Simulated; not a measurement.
# Sr6In3Ta3O18, BLYP: a self-consistent calculation at fixed positions

Program: an electronic-structure code (development build), plane waves with its own PAW datasets. The cell is a slab in vacuum. It was generated, and needn't be a real material.

## Input

Lengths are in Å, energies in eV and positions fractional. Keys for the starting density, mixing and convergence are left out.

```yaml
crystal:
  lattice:
    - [5.740073, 0.0, 0.0]
    - [2.789367, 4.876584, 0.0]
    - [0.0, 0.0, 23.660147]
  atoms:
    - { symbol: Sr, position: [0.512664, 0.559863, 0.16991] }
    - { symbol: Sr, position: [0.844748, 0.919017, 0.365226] }
    - { symbol: Sr, position: [0.158576, 0.271937, 0.563437] }
    - { symbol: Sr, position: [0.86741, 0.890866, 0.075897] }
    - { symbol: Sr, position: [0.192537, 0.239654, 0.268726] }
    - { symbol: Sr, position: [0.500217, 0.588552, 0.464852] }
    - { symbol: In, position: [0.196782, 0.227172, 0.12109] }
    - { symbol: In, position: [0.514004, 0.578056, 0.317521] }
    - { symbol: In, position: [0.830219, 0.926167, 0.511899] }
    - { symbol: Ta, position: [0.540269, 0.553075, 0.022847] }
    - { symbol: Ta, position: [0.855111, 0.904424, 0.219984] }
    - { symbol: Ta, position: [0.175956, 0.25267, 0.416222] }
    - { symbol: O, position: [0.026116, 0.565673, 0.173171] }
    - { symbol: O, position: [0.34035, 0.918098, 0.367966] }
    - { symbol: O, position: [0.649983, 0.283438, 0.564574] }
    - { symbol: O, position: [0.53918, 0.057889, 0.171938] }
    - { symbol: O, position: [0.842343, 0.419551, 0.366382] }
    - { symbol: O, position: [0.162158, 0.77322, 0.563823] }
    - { symbol: O, position: [0.372034, 0.872364, 0.070096] }
    - { symbol: O, position: [0.687064, 0.234423, 0.267279] }
    - { symbol: O, position: [0.000718, 0.59221, 0.460591] }
    - { symbol: O, position: [0.85646, 0.379326, 0.071024] }
    - { symbol: O, position: [0.176252, 0.741576, 0.267434] }
    - { symbol: O, position: [0.496457, 0.093119, 0.463263] }
    - { symbol: O, position: [0.367919, 0.396215, 0.07375] }
    - { symbol: O, position: [0.682968, 0.745838, 0.266912] }
    - { symbol: O, position: [0.00599, 0.09459, 0.463088] }
    - { symbol: O, position: [0.022026, 0.05081, 0.172532] }
    - { symbol: O, position: [0.329869, 0.414446, 0.367913] }
    - { symbol: O, position: [0.658365, 0.757968, 0.562505] }
kpoints:
  mp_grid: { grid: [4, 4, 1], shift: [0.0, 0.5, 0.0] }
magnetization:
  spin_polarized: false
scf:
  occupations: { method: fermi_dirac }
  lower_state_search: "off"
hamiltonian:
  pseudopotentials: { kind: paw }
  xc: blyp
basis:
  ecutwfc: 420
```

## Result

- Free energy: -78318.9905 eV per cell, -2610.6330 eV per atom (its zero depends on the PAW datasets)
- Energy extrapolated to zero smearing: -78318.7718 eV per cell
- Valence electrons: 246
- k-points at the start of the run: 8
- Spin: not polarised

Electrons near each atom are the smooth valence density's integral over a sphere (radii in Å: Sr 1.40, In 1.40, Ta 1.40, O 0.95). The spheres may overlap, only waves up to 11 Å⁻¹ are summed, and the values aren't ionic charges.

| Atom | Electrons |
|---|---|
| Sr 1 | 8.02 |
| Sr 2 | 8.02 |
| Sr 3 | 7.94 |
| Sr 4 | 8.01 |
| Sr 5 | 8.02 |
| Sr 6 | 8.02 |
| In 7 | 12.05 |
| In 8 | 12.22 |
| In 9 | 12.16 |
| Ta 10 | 11.38 |
| Ta 11 | 12.23 |
| Ta 12 | 12.10 |
| O 13 | 5.80 |
| O 14 | 5.80 |
| O 15 | 5.42 |
| O 16 | 5.81 |
| O 17 | 5.79 |
| O 18 | 5.46 |
| O 19 | 5.74 |
| O 20 | 5.80 |
| O 21 | 5.80 |
| O 22 | 5.74 |
| O 23 | 5.81 |
| O 24 | 5.81 |
| O 25 | 5.74 |
| O 26 | 5.80 |
| O 27 | 5.80 |
| O 28 | 5.82 |
| O 29 | 5.82 |
| O 30 | 5.46 |

Long-wave Fourier components of the smooth valence density, as the integral over the cell of the density times exp(-iG·r), in electrons:

| h k l | d, Å | Re | Im |
|---|---|---|---|
| 0 0 1 | 23.660 | -41.2 | -121 |
| 0 0 2 | 11.830 | 26.4 | -20.7 |
| 0 0 3 | 7.887 | -24.4 | -15.3 |
| 0 0 4 | 5.915 | 5.34 | -26.2 |
| 1 0 0 | 4.983 | -1.15 | 1.12 |
| 1 1 0 | 4.911 | 1.65 | 1.44 |
| 0 1 0 | 4.877 | -0.65 | -0.82 |
| 1 0 1 | 4.876 | -12.4 | -2.07 |
| 1 0 -1 | 4.876 | -7.96 | -2.55 |
| 1 1 1 | 4.809 | 7.85 | -8.07 |
| 1 1 -1 | 4.809 | 6.86 | -8.47 |
| 0 1 1 | 4.776 | -10.8 | 0.90 |
| 0 1 -1 | 4.776 | -9.22 | 0.01 |
| 0 0 5 | 4.732 | -3.73 | -0.30 |

This state isn't known to be the ground state.
